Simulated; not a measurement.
# Li4P2Cu2, PBE: a self-consistent calculation at fixed positions

Program: an electronic-structure code (development build), plane waves with its own PAW datasets. The cell is strained, with displaced atoms. It was generated, and needn't be a real material.

## Input

Lengths are in Å, energies in eV and positions fractional. Keys for the starting density, mixing and convergence are left out.

```yaml
crystal:
  lattice:
    - [2.008998, 3.485378, -0.056632]
    - [-2.028503, 3.496639, -0.13013]
    - [0.140345, -0.205898, 7.798804]
  atoms:
    - { symbol: Li, position: [0.330502, 0.331806, 0.585195] }
    - { symbol: Li, position: [0.68413, 0.676887, 0.417019] }
    - { symbol: Li, position: [0.317003, 0.347487, 0.878199] }
    - { symbol: Li, position: [0.689845, 0.673699, 0.096655] }
    - { symbol: P, position: [0.331838, 0.338684, 0.24747] }
    - { symbol: P, position: [0.668172, 0.664802, 0.765177] }
    - { symbol: Cu, position: [0.015178, 0.982185, 0.239609] }
    - { symbol: Cu, position: [0.970011, 0.027252, 0.777145] }
kpoints:
  mp_grid: { grid: [5, 5, 3], shift: [0.5, 0.5, 0.5] }
magnetization:
  spin_polarized: false
scf:
  occupations: { method: fermi_dirac }
  lower_state_search: "off"
hamiltonian:
  pseudopotentials: { kind: paw }
  xc: pbe
basis:
  ecutwfc: 420
```

## Result

- Free energy: -15584.7100 eV per cell, -1948.0887 eV per atom (its zero depends on the PAW datasets)
- Energy extrapolated to zero smearing: -15584.6992 eV per cell
- Valence electrons: 60
- k-points at the start of the run: 38
- Spin: not polarised

Electrons near each atom are the smooth valence density's integral over a sphere (radii in Å: Li 1.40, P 1.39, Cu 1.40). The spheres may overlap, only waves up to 11 Å⁻¹ are summed, and the values aren't ionic charges.

| Atom | Electrons |
|---|---|
| Li 1 | 2.80 |
| Li 2 | 2.83 |
| Li 3 | 3.15 |
| Li 4 | 2.98 |
| P 5 | 4.69 |
| P 6 | 4.75 |
| Cu 7 | 18.75 |
| Cu 8 | 18.77 |

Long-wave Fourier components of the smooth valence density, as the integral over the cell of the density times exp(-iG·r), in electrons:

| h k l | d, Å | Re | Im |
|---|---|---|---|
| 0 0 1 | 7.787 | 4.28 | 0.11 |
| 0 0 2 | 3.893 | -33.7 | 3.85 |
| 0 1 0 | 3.499 | 24.1 | -0.69 |
| 1 1 0 | 3.487 | 23.9 | 0.93 |
| 1 0 0 | 3.487 | 24.9 | 1.55 |
| 0 1 -1 | 3.263 | -0.97 | 0.64 |
| 1 1 -1 | 3.248 | 3.45 | -0.15 |
| 1 0 1 | 3.188 | -0.13 | 0.04 |
| 1 0 -1 | 3.177 | 7.42 | 1.26 |
| 0 1 1 | 3.125 | 7.91 | -0.56 |
| 1 1 1 | 3.122 | 3.43 | -0.28 |
| 0 1 -2 | 2.681 | -27.0 | -1.24 |
| 1 1 -2 | 2.669 | -26.6 | -3.56 |
| 1 0 2 | 2.603 | -26.6 | 2.08 |

This state isn't known to be the ground state.
